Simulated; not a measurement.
# Rb2Cu6S4, PBE: a self-consistent calculation at fixed positions

Program: an electronic-structure code (development build), plane waves with its own PAW datasets. The cell is strained, with displaced atoms. It was generated, and needn't be a real material.

## Input

Lengths are in Å, energies in eV and positions fractional. Keys for the starting density, mixing and convergence are left out.

```yaml
crystal:
  lattice:
    - [0.034864, 3.818391, 0.078093]
    - [7.19438, -1.843674, 0.123068]
    - [2.911668, -0.125426, -7.400906]
  atoms:
    - { symbol: Rb, position: [0.125456, 0.26532, 0.962316] }
    - { symbol: Rb, position: [0.876928, 0.716907, 0.034235] }
    - { symbol: Cu, position: [0.624681, 0.199154, 0.362665] }
    - { symbol: Cu, position: [0.415992, 0.814335, 0.644409] }
    - { symbol: Cu, position: [0.675913, 0.380385, 0.563681] }
    - { symbol: Cu, position: [0.29702, 0.621333, 0.432355] }
    - { symbol: Cu, position: [0.098705, 0.105566, 0.603362] }
    - { symbol: Cu, position: [0.923165, 0.876093, 0.414797] }
    - { symbol: S, position: [0.466092, 0.944642, 0.246857] }
    - { symbol: S, position: [0.517171, 0.048291, 0.752002] }
    - { symbol: S, position: [0.188464, 0.379883, 0.318388] }
    - { symbol: S, position: [0.783031, 0.605554, 0.670276] }
kpoints:
  mp_grid: { grid: [5, 3, 3], shift: [0.0, 0.5, 0.5] }
magnetization:
  spin_polarized: false
scf:
  occupations: { method: fermi_dirac }
  lower_state_search: "off"
hamiltonian:
  pseudopotentials: { kind: paw }
  xc: pbe
basis:
  ecutwfc: 420
```

## Result

- Free energy: -49898.2627 eV per cell, -4158.1886 eV per atom (its zero depends on the PAW datasets)
- Energy extrapolated to zero smearing: -49898.2618 eV per cell
- Valence electrons: 156
- k-points at the start of the run: 23
- Spin: not polarised

Electrons near each atom are the smooth valence density's integral over a sphere (radii in Å: Rb 1.40, Cu 1.40, S 1.32). The spheres may overlap, only waves up to 11 Å⁻¹ are summed, and the values aren't ionic charges.

| Atom | Electrons |
|---|---|
| Rb 1 | 7.52 |
| Rb 2 | 7.52 |
| Cu 3 | 18.92 |
| Cu 4 | 18.93 |
| Cu 5 | 19.01 |
| Cu 6 | 18.90 |
| Cu 7 | 19.12 |
| Cu 8 | 19.00 |
| S 9 | 5.54 |
| S 10 | 5.80 |
| S 11 | 5.55 |
| S 12 | 5.65 |

Long-wave Fourier components of the smooth valence density, as its integral over the cell times exp(-iG·r), in electrons:

| h k l | d, Å | Re | Im |
|---|---|---|---|
| 0 0 1 | 7.460 | -75.5 | 1.78 |
| 0 1 0 | 6.768 | 13.2 | 0.90 |
| 0 1 1 | 6.189 | -7.10 | 2.34 |
| 0 1 -1 | 4.324 | -2.40 | -4.48 |
| 0 1 2 | 3.883 | -12.0 | -1.49 |
| 0 0 2 | 3.730 | 24.9 | -0.70 |
| 1 0 0 | 3.703 | -7.16 | 0.09 |
| 1 -1 0 | 3.643 | -5.46 | -3.14 |
| 0 2 1 | 3.583 | -1.75 | 0.58 |
| 1 -1 -1 | 3.458 | 5.35 | -1.02 |
| 1 0 1 | 3.393 | 16.7 | -3.79 |
| 0 2 0 | 3.384 | -20.2 | 1.70 |
| 1 0 -1 | 3.246 | 2.28 | 2.00 |
| 1 -1 1 | 3.116 | 6.06 | 6.84 |

This state isn't known to be the ground state.
